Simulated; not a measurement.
# PF2, B3LYP5: a self-consistent calculation at fixed positions

Program: an electronic-structure code (development build), plane waves with its own PAW datasets. The system is an isolated atom, molecule or cluster in a periodic box.

## Input

Lengths are in Å, energies in eV and positions fractional. Keys for the starting density, mixing and convergence are left out.

```yaml
crystal:
  lattice:
    - [10.140973, 0.0, 0.0]
    - [0.0, 10.140973, 0.0]
    - [0.0, 0.0, 10.140973]
  atoms:
    - { symbol: P, position: [0.5, 0.5, 0.5], spin: 1.0 }
    - { symbol: F, position: [0.5, 0.5, 0.652358229], spin: 0.0 }
    - { symbol: F, position: [0.5, 0.5, 0.347641771], spin: 0.0 }
kpoints:
  mp_grid: { grid: [1, 1, 1], shift: [0, 0, 0] }
magnetization:
  spin_polarized: true
scf:
  occupations: { method: gaussian, width: 0.0221 }
hamiltonian:
  pseudopotentials: { kind: paw }
  xc: b3lyp5
basis:
  ecutwfc: 420
```

## Result

- Free energy: -2375.4639 eV per cell, -791.8213 eV per atom (its zero depends on the PAW datasets)
- Valence electrons: 19
- Spin: collinear
- Total spin moment of the cell: about 1.0 μB

Electrons near each atom are the smooth valence density's integral over a sphere (radii in Å: P 1.39, F 0.96). The spheres may overlap, only waves up to 11 Å⁻¹ are summed, and the values aren't ionic charges. The spin moments are the program's own, from other spheres that don't overlap.

| Atom | Electrons | Spin moment, μB |
|---|---|---|
| P 1 | 6.96 | 0.13 |
| F 2 | 6.83 | 0.08 |
| F 3 | 6.83 | 0.08 |

Long-wave Fourier components of the smooth valence density, as its integral over the cell times exp(-iG·r), in electrons:

| h k l | d, Å | Re | Im |
|---|---|---|---|
| 0 0 1 | 10.141 | -12.3 | 0.00 |
| 0 1 0 | 10.141 | -18.2 | 0.00 |
| 1 0 0 | 10.141 | -18.2 | 0.00 |
| 0 1 1 | 7.171 | 11.7 | 0.00 |
| 0 1 -1 | 7.171 | 11.7 | 0.00 |
| 1 0 1 | 7.171 | 11.7 | 0.00 |
| 1 0 -1 | 7.171 | 11.7 | 0.00 |
| 1 1 0 | 7.171 | 17.5 | 0.00 |
| 1 -1 0 | 7.171 | 17.4 | 0.00 |
| 1 1 1 | 5.855 | -11.2 | 0.00 |
| 1 1 -1 | 5.855 | -11.2 | 0.00 |
| 1 -1 1 | 5.855 | -11.0 | 0.00 |
| 1 -1 -1 | 5.855 | -11.0 | 0.00 |
| 0 0 2 | 5.071 | -1.18 | 0.00 |

This state isn't known to be the ground state.
